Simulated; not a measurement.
# F6NaBiCs2, a composed functional: a self-consistent calculation at fixed positions

Program: an electronic-structure code (development build), plane waves with its own PAW datasets. The cell is a known structure type with other elements put in, at an estimated volume, with no exact symmetry. It was generated, and needn't be a real material.

## Input

Lengths are in Å, energies in eV and positions fractional. Keys for the starting density, mixing and convergence are left out.

```yaml
crystal:
  lattice:
    - [-0.03468244, 4.56734261, 4.65858234]
    - [4.65605369, -0.09029763, 4.71419752]
    - [4.57356049, 4.54046559, -0.00780543]
  atoms:
    - { symbol: F, position: [0.767956, 0.225562, 0.249637] }
    - { symbol: F, position: [0.235758, 0.747065, 0.249435] }
    - { symbol: F, position: [0.24516, 0.756236, 0.758077] }
    - { symbol: F, position: [0.757366, 0.236132, 0.749999] }
    - { symbol: F, position: [0.223692, 0.250904, 0.768346] }
    - { symbol: F, position: [0.765311, 0.770335, 0.225173] }
    - { symbol: Na, position: [0.501693, 0.500186, 0.501502] }
    - { symbol: Bi, position: [0.006161, 0.001781, 0.995082] }
    - { symbol: Cs, position: [0.249218, 0.250458, 0.256998] }
    - { symbol: Cs, position: [0.751026, 0.753812, 0.749895] }
kpoints:
  mp_grid: { grid: [4, 4, 4], shift: [0.0, 0.5, 0.5] }
magnetization:
  spin_polarized: false
scf:
  occupations: { method: gaussian, width: 0.0538 }
  lower_state_search: "off"
hamiltonian:
  pseudopotentials: { kind: paw }
  xc: { exchange: pbe, correlation: vwn5 }
basis:
  ecutwfc: 420
```

## Result

- Free energy: -30380.5178 eV per cell, -3038.0518 eV per atom (its zero depends on the PAW datasets)
- Energy extrapolated to zero smearing: -30380.5178 eV per cell
- Valence electrons: 84
- k-points at the start of the run: 32
- Spin: not polarised

Electrons near each atom are the smooth valence density's integral over a sphere (radii in Å: F 0.96, Na 1.40, Bi 1.40, Cs 1.40). The spheres may overlap, only waves up to 11 Å⁻¹ are summed, and the values aren't ionic charges.

| Atom | Electrons |
|---|---|
| F 1 | 6.71 |
| F 2 | 6.71 |
| F 3 | 6.71 |
| F 4 | 6.71 |
| F 5 | 6.72 |
| F 6 | 6.72 |
| Na 7 | 8.27 |
| Bi 8 | 12.71 |
| Cs 9 | 6.70 |
| Cs 10 | 6.70 |

Long-wave Fourier components of the smooth valence density, as its integral over the cell times exp(-iG·r), in electrons:

| h k l | d, Å | Re | Im |
|---|---|---|---|
| 0 1 0 | 5.446 | 6.42 | -0.08 |
| 1 0 0 | 5.361 | 7.34 | -0.32 |
| 0 0 1 | 5.318 | 5.56 | 0.48 |
| 1 1 1 | 5.305 | 5.62 | -0.01 |
| 1 1 0 | 4.690 | 20.7 | 1.11 |
| 0 1 1 | 4.631 | 20.5 | 0.20 |
| 1 0 1 | 4.598 | 20.4 | -0.43 |
| 1 2 1 | 3.312 | 11.2 | 1.08 |
| 0 1 -1 | 3.305 | 11.2 | 1.10 |
| 1 -1 0 | 3.305 | 11.2 | 2.47 |
| 1 0 -1 | 3.279 | 11.3 | -0.19 |
| 2 1 1 | 3.261 | 11.1 | -2.93 |
| 1 1 2 | 3.222 | 10.6 | -0.93 |
| 1 2 0 | 2.845 | -0.60 | -0.01 |

This state isn't known to be the ground state.
